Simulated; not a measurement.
# Y2Mn2O6, r2SCAN: a self-consistent calculation at fixed positions

Program: an electronic-structure code (development build), plane waves with its own PAW datasets. The cell is strained, with displaced atoms. It was generated, and needn't be a real material.

## Input

Lengths are in Å, energies in eV and positions fractional. Keys for the starting density, mixing and convergence are left out.

```yaml
crystal:
  lattice:
    - [1.839238, 3.179434, 0.012172]
    - [-3.693657, 0.008759, -0.025002]
    - [0.078194, -0.001186, 11.560726]
  atoms:
    - { symbol: "Y", position: [0.985146, 0.000995, 0.994823] }
    - { symbol: "Y", position: [0.011582, 0.043527, 0.500889] }
    - { symbol: Mn, position: [0.667646, 0.367492, 0.241909] }
    - { symbol: Mn, position: [0.340087, 0.652664, 0.743462] }
    - { symbol: O, position: [0.000711, 0.997763, 0.262002] }
    - { symbol: O, position: [0.995877, 0.990505, 0.751354] }
    - { symbol: O, position: [0.654708, 0.307669, 0.08463] }
    - { symbol: O, position: [0.340119, 0.715862, 0.59071] }
    - { symbol: O, position: [0.679978, 0.333337, 0.413703] }
    - { symbol: O, position: [0.335909, 0.675768, 0.914754] }
kpoints:
  mp_grid: { grid: [6, 6, 2], shift: [0.0, 0.0, 0.0] }
magnetization:
  spin_polarized: false
scf:
  occupations: { method: fermi_dirac }
  lower_state_search: "off"
hamiltonian:
  pseudopotentials: { kind: paw }
  xc: r2scan
basis:
  ecutwfc: 500
```

## Result

- Free energy: -18946.0098 eV per cell, -1894.6010 eV per atom (its zero depends on the PAW datasets)
- Energy extrapolated to zero smearing: -18945.8481 eV per cell
- Valence electrons: 88
- k-points at the start of the run: 40
- Spin: not polarised

Electrons near each atom are the smooth valence density's integral over a sphere (radii in Å: Y 1.40, Mn 1.40, O 0.95). The spheres may overlap, only waves up to 11 Å⁻¹ are summed, and the values aren't ionic charges.

| Atom | Electrons |
|---|---|
| Y 1 | 8.85 |
| Y 2 | 8.83 |
| Mn 3 | 14.74 |
| Mn 4 | 14.87 |
| O 5 | 5.57 |
| O 6 | 5.58 |
| O 7 | 5.77 |
| O 8 | 5.79 |
| O 9 | 5.73 |
| O 10 | 5.75 |

Long-wave Fourier components of the smooth valence density, as its integral over the cell times exp(-iG·r), in electrons:

| h k l | d, Å | Re | Im |
|---|---|---|---|
| 0 0 1 | 11.560 | -0.13 | 0.57 |
| 0 0 2 | 5.780 | -10.0 | -1.00 |
| 0 0 3 | 3.853 | 1.35 | 0.52 |
| 0 1 0 | 3.201 | -0.09 | -0.03 |
| 1 -1 0 | 3.188 | 1.70 | 0.71 |
| 1 0 0 | 3.184 | -0.13 | 0.60 |
| 0 1 -1 | 3.095 | 24.8 | -1.53 |
| 1 -1 1 | 3.083 | -26.8 | -1.66 |
| 0 1 1 | 3.076 | -25.9 | 1.82 |
| 1 0 -1 | 3.070 | -26.8 | 1.70 |
| 1 0 1 | 3.069 | 25.0 | 0.82 |
| 1 -1 -1 | 3.064 | 27.5 | 0.08 |
| 0 0 4 | 2.890 | 28.2 | 3.01 |
| 0 1 -2 | 2.815 | 10.0 | -3.17 |

This state isn't known to be the ground state.
